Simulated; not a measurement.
# Ta2S4Sn2, a composed functional: a self-consistent calculation at fixed positions

Program: an electronic-structure code (development build), plane waves with its own PAW datasets. The cell is a slab in vacuum. It was generated, and needn't be a real material.

## Input

Lengths are in Å, energies in eV and positions fractional. Keys for the starting density, mixing and convergence are left out.

```yaml
crystal:
  lattice:
    - [3.251616, 0.0, 0.0]
    - [1.626928, -2.801922, 0.0]
    - [0.0, 0.0, 31.14934418]
  atoms:
    - { symbol: Ta, position: [0.33944, 0.349553, 0.67967601] }
    - { symbol: Ta, position: [0.650383, 0.709399, 0.40479534] }
    - { symbol: S, position: [0.960492, 0.060728, 0.62417851] }
    - { symbol: S, position: [0.008267, 0.033774, 0.35262227] }
    - { symbol: S, position: [0.998981, 0.055277, 0.72712106] }
    - { symbol: S, position: [0.065037, 0.983364, 0.45323297] }
    - { symbol: Sn, position: [0.042365, 0.966565, 0.54317885] }
    - { symbol: Sn, position: [0.059557, 0.883601, 0.27287894] }
kpoints:
  mp_grid: { grid: [6, 6, 1], shift: [0.0, 0.5, 0.0] }
magnetization:
  spin_polarized: false
scf:
  occupations: { method: methfessel_paxton, width: 0.0259 }
  lower_state_search: "off"
hamiltonian:
  pseudopotentials: { kind: paw }
  xc: { exchange: slater, correlation: lyp }
efield:
  axis: 3
  dipole_correction: true
basis:
  ecutwfc: 420
```

## Result

- Free energy: -34230.8357 eV per cell, -4278.8545 eV per atom (its zero depends on the PAW datasets)
- Energy extrapolated to zero smearing: -34230.8355 eV per cell
- Valence electrons: 78
- k-points at the start of the run: 18
- Spin: not polarised

Electrons near each atom are the smooth valence density's integral over a sphere (radii in Å: Ta 1.40, S 1.32, Sn 1.40). The spheres may overlap, only waves up to 11 Å⁻¹ are summed, and the values aren't ionic charges.

| Atom | Electrons |
|---|---|
| Ta 1 | 11.50 |
| Ta 2 | 11.60 |
| S 3 | 5.47 |
| S 4 | 5.55 |
| S 5 | 5.57 |
| S 6 | 5.63 |
| Sn 7 | 12.21 |
| Sn 8 | 12.22 |

Long-wave Fourier components of the smooth valence density, as its integral over the cell times exp(-iG·r), in electrons:

| h k l | d, Å | Re | Im |
|---|---|---|---|
| 0 0 1 | 31.149 | -45.9 | -2.04 |
| 0 0 2 | 15.575 | -7.08 | 0.19 |
| 0 0 3 | 10.383 | 18.8 | -0.58 |
| 0 0 4 | 7.787 | 2.53 | 5.95 |
| 0 0 5 | 6.230 | -8.19 | -5.14 |
| 0 0 6 | 5.192 | -8.82 | -9.23 |
| 0 0 7 | 4.450 | 16.0 | 23.4 |
| 0 0 8 | 3.894 | -4.47 | -19.4 |
| 0 0 9 | 3.461 | -2.11 | 2.80 |
| 0 0 10 | 3.115 | -5.97 | 4.84 |
| 0 0 11 | 2.832 | 11.6 | 2.33 |
| 1 1 0 | 2.813 | 17.5 | 0.79 |
| 1 0 0 | 2.812 | 16.6 | -5.47 |
| 0 1 0 | 2.802 | 16.8 | 5.75 |

This state isn't known to be the ground state.
